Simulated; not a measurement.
# CoSe3SnY2, PBE with spin-orbit coupling: a self-consistent calculation at fixed positions

Program: an electronic-structure code (development build), plane waves with its own PAW datasets. The cell is a crystal's, with a point defect. It was generated, and needn't be a real material.

## Input

Lengths are in Å, energies in eV and positions fractional. Keys for the starting density, mixing and convergence are left out.

```yaml
crystal:
  lattice:
    - [-0.031949, 5.942357, 0.035252]
    - [5.971782, -0.031949, 0.041774]
    - [2.928218, 2.920015, -5.999688]
  atoms:
    - { symbol: Co, position: [0.994849, 0.998884, 0.002616], spin: 3, spin_axis: [0.40185, 0.40073, -0.82337] }
    - { symbol: Se, position: [0.365202, 0.371904, 0.74825] }
    - { symbol: Se, position: [0.626979, 0.106249, 0.265212] }
    - { symbol: Se, position: [0.12065, 0.613578, 0.264161] }
    - { symbol: Sn, position: [0.508989, 0.510726, 0.989354] }
    - { symbol: "Y", position: [0.735138, 0.235522, 0.534149] }
    - { symbol: "Y", position: [0.252579, 0.737604, 0.506886] }
kpoints:
  mp_grid: { grid: [4, 4, 3], shift: [0.5, 0.0, 0.5] }
magnetization:
  noncollinear: true
  spin_orbit: true
scf:
  occupations: { method: methfessel_paxton, width: 0.1519 }
hamiltonian:
  pseudopotentials: { kind: paw_fr }
  xc: pbe
basis:
  ecutwfc: 420
```

## Result

- Free energy: -35260.6715 eV per cell, -5037.2388 eV per atom (its zero depends on the PAW datasets)
- Energy extrapolated to zero smearing: -35260.6723 eV per cell
- Valence electrons: 101
- k-points at the start of the run: 48
- Spin: spinor wavefunctions
- Total spin moment of the cell: about (-0.6, 0.2, -0.9) μB

Electrons near each atom are the smooth valence density's integral over a sphere (radii in Å: Co 1.39, Se 1.40, Sn 1.40, Y 1.40). The spheres may overlap, only waves up to 11 Å⁻¹ are summed, and the values aren't ionic charges. The spin moments are the program's own, under a smooth weight round each atom that overlaps its neighbours', so an atom can show some of a neighbour's spin and they needn't add up to the total.

| Atom | Electrons | Spin moment (x, y, z), μB |
|---|---|---|
| Co 1 | 16.06 | -0.88, 0.29, -1.32 |
| Se 2 | 15.38 | 0.00, 0.00, 0.00 |
| Se 3 | 15.24 | 0.00, 0.00, 0.00 |
| Se 4 | 15.27 | 0.00, 0.00, 0.01 |
| Sn 5 | 12.20 | 0.01, 0.00, 0.02 |
| Y 6 | 9.00 | 0.03, -0.01, 0.05 |
| Y 7 | 9.10 | 0.03, -0.01, 0.04 |

Long-wave Fourier components of the smooth valence density, as its integral over the cell times exp(-iG·r), in electrons:

| h k l | d, Å | Re | Im |
|---|---|---|---|
| 0 0 1 | 6.037 | 7.40 | -11.5 |
| 0 1 0 | 5.382 | -5.33 | -8.65 |
| 1 0 0 | 5.356 | -5.92 | -8.95 |
| 0 1 1 | 5.323 | 15.8 | -10.1 |
| 1 0 1 | 5.306 | 14.4 | -9.37 |
| 1 -1 0 | 4.235 | -2.45 | 3.95 |
| 1 1 1 | 4.189 | 23.4 | -1.14 |
| 1 1 0 | 3.471 | 30.9 | 36.4 |
| 1 -1 1 | 3.469 | 38.1 | 34.2 |
| 1 -1 -1 | 3.465 | 35.0 | -34.8 |
| 1 1 2 | 3.413 | 33.2 | -36.7 |
| 0 1 -1 | 3.359 | -5.33 | 9.82 |
| 1 0 -1 | 3.351 | -2.77 | 10.2 |
| 0 1 2 | 3.316 | 9.90 | 7.75 |

This state isn't known to be the ground state.
